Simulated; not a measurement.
# P3Ti2Cu, r2SCAN +U: a self-consistent calculation at fixed positions

Program: an electronic-structure code (development build), plane waves with its own PAW datasets. The cell is a known structure type with other elements put in, at an estimated volume. It was generated, and needn't be a real material.

## Input

Lengths are in Å, energies in eV and positions fractional. Keys for the starting density, mixing and convergence are left out.

```yaml
crystal:
  lattice:
    - [3.509353, 0.0, 0.0]
    - [0.0, 3.509353, 0.0]
    - [0.0, 0.0, 7.731434]
  atoms:
    - { symbol: P, position: [0.0, 0.5, 0.3835] }
    - { symbol: P, position: [0.5, 0.0, 0.6165] }
    - { symbol: Ti, position: [0.0, 0.5, 0.7315] }
    - { symbol: Ti, position: [0.5, 0.0, 0.2685] }
    - { symbol: P, position: [0.5, 0.5, 0.0] }
    - { symbol: Cu, position: [0.0, 0.0, 0.0] }
kpoints:
  mp_grid: { grid: [5, 5, 3], shift: [0.0, 0.0, 0.5] }
magnetization:
  spin_polarized: false
scf:
  occupations: { method: fermi_dirac }
  lower_state_search: "off"
hamiltonian:
  pseudopotentials: { kind: paw }
  xc: r2scan
  hubbard:
    projectors: all-electron-ortho-atomic
    sites: [{ species: P, l: p, u_eff: 3.38 }]
basis:
  ecutwfc: 500
```

## Result

- Free energy: -13914.5616 eV per cell, -2319.0936 eV per atom (its zero depends on the PAW datasets)
- Energy extrapolated to zero smearing: -13914.5264 eV per cell
- Valence electrons: 58
- k-points at the start of the run: 12
- Spin: not polarised

Electrons near each atom are the smooth valence density's integral over a sphere (radii in Å: P 1.39, Ti 1.40, Cu 1.40). The spheres may overlap, only waves up to 11 Å⁻¹ are summed, and the values aren't ionic charges.

| Atom | Electrons |
|---|---|
| P 1 | 4.53 |
| P 2 | 4.53 |
| Ti 3 | 10.77 |
| Ti 4 | 10.77 |
| P 5 | 4.73 |
| Cu 6 | 18.69 |

Eigenvalues of the Hubbard occupation matrices (for one spin):

- P 1 3p: 0.63 0.63 0.64
- P 2 3p: 0.63 0.63 0.64
- P 5 3p: 0.67 0.67 0.71

Long-wave Fourier components of the smooth valence density, as its integral over the cell times exp(-iG·r), in electrons:

| h k l | d, Å | Re | Im |
|---|---|---|---|
| 0 0 1 | 7.731 | 13.5 | 0.00 |
| 0 0 2 | 3.866 | 2.58 | 0.00 |
| 0 1 0 | 3.509 | 13.0 | 0.00 |
| 1 0 0 | 3.509 | 13.0 | 0.00 |
| 0 1 1 | 3.196 | 12.9 | -12.3 |
| 0 1 -1 | 3.196 | 12.9 | 12.3 |
| 1 0 1 | 3.196 | 12.9 | 12.3 |
| 1 0 -1 | 3.196 | 12.9 | -12.3 |
| 0 1 2 | 2.598 | 12.3 | 0.52 |
| 0 1 -2 | 2.598 | 12.3 | -0.52 |
| 1 0 2 | 2.598 | 12.3 | -0.52 |
| 1 0 -2 | 2.598 | 12.3 | 0.52 |
| 0 0 3 | 2.577 | 20.5 | 0.00 |
| 1 1 0 | 2.482 | 0.04 | 0.00 |

This state isn't known to be the ground state.
